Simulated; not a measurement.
# O6Cr2, PBE: a self-consistent calculation at fixed positions

Program: an electronic-structure code (development build), plane waves with its own PAW datasets. The cell is strained, with displaced atoms. It was generated, and needn't be a real material.

## Input

Lengths are in Å, energies in eV and positions fractional. Keys for the starting density, mixing and convergence are left out.

```yaml
crystal:
  lattice:
    - [2.52380357, 4.35316696, 0.00453144]
    - [2.29932868, -4.22753762, 0.05172871]
    - [-0.06746753, 0.03167628, -5.95115224]
  atoms:
    - { symbol: O, position: [0.13581881, 0.47270751, 0.73930572] }
    - { symbol: O, position: [0.4527612, 0.18388095, 0.25601347] }
    - { symbol: Cr, position: [0.93241862, 0.11565034, 0.73681338] }
    - { symbol: Cr, position: [0.10733796, 0.91959094, 0.26979835] }
    - { symbol: O, position: [0.89501905, 0.89027936, 0.99378743] }
    - { symbol: O, position: [0.89145993, 0.87973001, 0.49311494] }
    - { symbol: O, position: [0.6393168, 0.18564626, 0.74714703] }
    - { symbol: O, position: [0.23490119, 0.6517964, 0.23410803] }
kpoints:
  mp_grid: { grid: [4, 5, 3], shift: [0.5, 0.0, 0.0] }
magnetization:
  spin_polarized: false
scf:
  occupations: { method: fermi_dirac }
  lower_state_search: "off"
hamiltonian:
  pseudopotentials: { kind: paw }
  xc: pbe
basis:
  ecutwfc: 420
```

## Result

- Free energy: -10155.1050 eV per cell, -1269.3881 eV per atom (its zero depends on the PAW datasets)
- Energy extrapolated to zero smearing: -10155.1028 eV per cell
- Valence electrons: 64
- k-points at the start of the run: 30
- Spin: not polarised

Electrons near each atom are the smooth valence density's integral over a sphere (radii in Å: O 0.95, Cr 1.40). The spheres may overlap, only waves up to 11 Å⁻¹ are summed, and the values aren't ionic charges.

| Atom | Electrons |
|---|---|
| O 1 | 5.83 |
| O 2 | 5.70 |
| Cr 3 | 16.44 |
| Cr 4 | 16.15 |
| O 5 | 5.58 |
| O 6 | 5.79 |
| O 7 | 5.53 |
| O 8 | 5.49 |

Long-wave Fourier components of the smooth valence density, as its integral over the cell times exp(-iG·r), in electrons:

| h k l | d, Å | Re | Im |
|---|---|---|---|
| 0 0 1 | 5.950 | -2.56 | 0.02 |
| 1 0 0 | 4.297 | 22.2 | -2.41 |
| 1 -1 0 | 4.286 | 6.15 | -0.23 |
| 0 1 0 | 4.109 | 21.2 | -1.17 |
| 1 0 -1 | 3.508 | 15.0 | -5.37 |
| 1 -1 1 | 3.497 | -24.2 | -1.33 |
| 1 0 1 | 3.459 | -18.1 | 5.55 |
| 1 -1 -1 | 3.458 | 22.2 | 2.86 |
| 0 1 -1 | 3.422 | -17.5 | 3.60 |
| 0 1 1 | 3.341 | 14.3 | -2.74 |
| 0 0 2 | 2.975 | -26.3 | 0.21 |
| 2 -1 0 | 2.516 | 9.10 | 13.5 |
| 1 0 -2 | 2.463 | -4.53 | 10.8 |
| 1 -1 2 | 2.457 | 14.9 | 1.18 |

This state isn't known to be the ground state.
